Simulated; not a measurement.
# RuI4, PBE: a self-consistent calculation at fixed positions

Program: an electronic-structure code (development build), plane waves with its own PAW datasets. The system is an isolated atom, molecule or cluster in a periodic box.

## Input

Lengths are in Å, energies in eV and positions fractional. Keys for the starting density, mixing and convergence are left out.

```yaml
crystal:
  lattice:
    - [10.510117, 0.0, 0.0]
    - [0.0, 10.510117, 0.0]
    - [0.0, 0.0, 10.510117]
  atoms:
    - { symbol: Ru, position: [0.5, 0.5, 0.5], spin: 2 }
    - { symbol: I, position: [0.649058395, 0.649058395, 0.649058395] }
    - { symbol: I, position: [0.649058395, 0.350941605, 0.350941605] }
    - { symbol: I, position: [0.350941605, 0.649058395, 0.350941605] }
    - { symbol: I, position: [0.350941605, 0.350941605, 0.649058395] }
kpoints:
  mp_grid: { grid: [1, 1, 1], shift: [0.0, 0.0, 0.0] }
magnetization:
  spin_polarized: true
scf:
  occupations: { method: fermi_dirac }
hamiltonian:
  pseudopotentials: { kind: paw }
  xc: pbe
basis:
  ecutwfc: 420
```

## Result

- Free energy: -35928.7791 eV per cell, -7185.7558 eV per atom (its zero depends on the PAW datasets)
- Energy extrapolated to zero smearing: -35928.6910 eV per cell
- Valence electrons: 84
- k-points at the start of the run: 1
- Spin: collinear, with every site's spin moment under 0.01 μB

Electrons near each atom are the smooth valence density's integral over a sphere (radii in Å: Ru 1.40, I 1.40). The spheres may overlap, only waves up to 11 Å⁻¹ are summed, and the values aren't ionic charges.

| Atom | Electrons |
|---|---|
| Ru 1 | 14.69 |
| I 2 | 14.99 |
| I 3 | 14.99 |
| I 4 | 14.99 |
| I 5 | 14.99 |

Long-wave Fourier components of the smooth valence density, as its integral over the cell times exp(-iG·r), in electrons:

| h k l | d, Å | Re | Im |
|---|---|---|---|
| 0 0 1 | 10.510 | -53.6 | 0.00 |
| 0 1 0 | 10.510 | -53.6 | 0.00 |
| 1 0 0 | 10.510 | -53.6 | 0.00 |
| 0 1 1 | 7.432 | 36.1 | 0.00 |
| 0 1 -1 | 7.432 | 36.1 | 0.00 |
| 1 0 1 | 7.432 | 36.1 | 0.00 |
| 1 0 -1 | 7.432 | 36.1 | 0.00 |
| 1 1 0 | 7.432 | 36.1 | 0.00 |
| 1 -1 0 | 7.432 | 36.1 | 0.00 |
| 1 1 1 | 6.068 | -26.0 | -30.5 |
| 1 1 -1 | 6.068 | -26.0 | 30.5 |
| 1 -1 1 | 6.068 | -26.0 | 30.5 |
| 1 -1 -1 | 6.068 | -26.0 | -30.5 |
| 0 0 2 | 5.255 | -3.29 | 0.00 |

This state isn't known to be the ground state.
